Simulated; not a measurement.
# Ti2O5BiN, r2SCAN +U: a self-consistent calculation at fixed positions

Program: an electronic-structure code (development build), plane waves with its own PAW datasets. The cell is a crystal's, with a point defect. It was generated, and needn't be a real material.

## Input

Lengths are in Å, energies in eV and positions fractional. Keys for the starting density, mixing and convergence are left out.

```yaml
crystal:
  lattice:
    - [0.039096, 3.903239, 0.023687]
    - [4.947128, -1.90141, -0.071733]
    - [-1.439569, 1.897931, -6.03374]
  atoms:
    - { symbol: Ti, position: [0.831144, 0.249413, 0.606204] }
    - { symbol: Ti, position: [0.182303, 0.76571, 0.394207] }
    - { symbol: O, position: [0.296869, 0.191155, 0.594063] }
    - { symbol: O, position: [0.702245, 0.808296, 0.411528] }
    - { symbol: Bi, position: [0.999391, 5.4e-05, 0.000845] }
    - { symbol: O, position: [0.966263, 0.637535, 0.691216] }
    - { symbol: "N", position: [0.02147, 0.368112, 0.323041] }
    - { symbol: O, position: [0.662797, 0.205447, 0.888697] }
    - { symbol: O, position: [0.337959, 0.79012, 0.112031] }
kpoints:
  mp_grid: { grid: [5, 4, 3], shift: [0.5, 0.5, 0.0] }
magnetization:
  spin_polarized: true
scf:
  occupations: { method: fermi_dirac }
hamiltonian:
  pseudopotentials: { kind: paw }
  xc: r2scan
  hubbard:
    projectors: atomic
    sites: [{ species: Ti, l: d, u_eff: 5.49 }]
    double_counting: amf
total_charge: 1
basis:
  ecutwfc: 500
```

## Result

- Free energy: -20659.6781 eV per cell, -2295.5198 eV per atom (its zero depends on the PAW datasets)
- Energy extrapolated to zero smearing: -20659.6301 eV per cell
- Valence electrons: 73
- k-points at the start of the run: 30
- Spin: collinear
- Total spin moment of the cell: about 1.6 μB

Electrons near each atom are the smooth valence density's integral over a sphere (radii in Å: Ti 1.40, O 0.95, Bi 1.40, N 1.02). The spheres may overlap, only waves up to 11 Å⁻¹ are summed, and the values aren't ionic charges. The spin moments are the program's own, from other spheres that don't overlap.

| Atom | Electrons | Spin moment, μB |
|---|---|---|
| Ti 1 | 11.97 | -0.02 |
| Ti 2 | 11.94 | -0.03 |
| O 3 | 5.69 | 0.13 |
| O 4 | 5.68 | 0.10 |
| Bi 5 | 12.38 | 0.00 |
| O 6 | 5.63 | 0.12 |
| N 7 | 4.63 | 0.91 |
| O 8 | 5.63 | 0.05 |
| O 9 | 5.64 | 0.04 |

Long-wave Fourier components of the smooth valence density, as its integral over the cell times exp(-iG·r), in electrons:

| h k l | d, Å | Re | Im |
|---|---|---|---|
| 0 0 1 | 6.062 | -8.67 | 1.33 |
| 0 1 0 | 4.842 | 12.2 | 1.01 |
| 0 1 -1 | 4.276 | -5.38 | 0.96 |
| 1 0 0 | 3.583 | 16.8 | 0.25 |
| 1 -1 1 | 3.519 | 14.8 | 0.12 |
| 0 1 1 | 3.429 | 24.0 | -1.33 |
| 1 0 1 | 3.398 | -11.8 | 1.45 |
| 1 -1 0 | 3.385 | -10.7 | -1.03 |
| 0 0 2 | 3.031 | 11.1 | -0.61 |
| 0 1 -2 | 2.873 | 21.0 | -1.62 |
| 1 0 -1 | 2.844 | 7.25 | -1.26 |
| 1 -1 2 | 2.788 | 7.86 | 1.08 |
| 1 -1 -1 | 2.598 | -0.27 | 0.57 |
| 1 0 2 | 2.585 | -0.31 | -1.00 |

This state isn't known to be the ground state.
